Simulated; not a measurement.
# MnPtSb, r2SCAN: a self-consistent calculation at fixed positions

Program: an electronic-structure code (development build), plane waves with its own PAW datasets. The cell matches entry 1537973 of the Crystallography Open Database, at 1.037 times its volume per atom.

## Input

Lengths are in Å, energies in eV and positions fractional. Keys for the starting density, mixing and convergence are left out.

```yaml
crystal:
  lattice:
    - [0.0, 3.142809, 3.142809]
    - [3.142809, 0.0, 3.142809]
    - [3.142809, 3.142809, 0.0]
  atoms:
    - { symbol: Mn, position: [0.25, 0.25, 0.25] }
    - { symbol: Pt, position: [0.5, 0.5, 0.5] }
    - { symbol: Sb, position: [0.0, 0.0, 0.0] }
kpoints:
  mp_grid: { grid: [5, 5, 5], shift: [0.0, 0.0, 0.0] }
magnetization:
  spin_polarized: false
scf:
  occupations: { method: fermi_dirac }
  lower_state_search: "off"
hamiltonian:
  pseudopotentials: { kind: paw }
  xc: r2scan
basis:
  ecutwfc: 500
```

## Result

- Free energy: -22938.5518 eV per cell, -7646.1839 eV per atom (its zero depends on the PAW datasets)
- Energy extrapolated to zero smearing: -22938.4650 eV per cell
- Valence electrons: 48
- k-points at the start of the run: 10
- Spin: not polarised

Electrons near each atom are the smooth valence density's integral over a sphere (radii in Å: Mn 1.40, Pt 1.40, Sb 1.40). The spheres may overlap, only waves up to 11 Å⁻¹ are summed, and the values aren't ionic charges.

| Atom | Electrons |
|---|---|
| Mn 1 | 14.47 |
| Pt 2 | 16.84 |
| Sb 3 | 13.07 |

Long-wave Fourier components of the smooth valence density, as its integral over the cell times exp(-iG·r), in electrons:

| h k l | d, Å | Re | Im |
|---|---|---|---|
| 0 0 1 | 3.629 | -2.46 | -11.5 |
| 0 1 0 | 3.629 | -2.46 | -11.5 |
| 1 0 0 | 3.629 | -2.46 | -11.5 |
| 1 1 1 | 3.629 | -2.46 | 11.5 |
| 0 1 1 | 3.143 | 9.80 | 0.00 |
| 1 0 1 | 3.143 | 9.80 | 0.00 |
| 1 1 0 | 3.143 | 9.80 | 0.00 |
| 0 1 -1 | 2.222 | 22.4 | 0.00 |
| 1 0 -1 | 2.222 | 22.4 | 0.00 |
| 1 1 2 | 2.222 | 22.4 | 0.00 |
| 1 2 1 | 2.222 | 22.4 | 0.00 |
| 1 -1 0 | 2.222 | 22.4 | 0.00 |
| 2 1 1 | 2.222 | 22.4 | 0.00 |
| 0 1 2 | 1.895 | -0.33 | 6.98 |

This state isn't known to be the ground state.
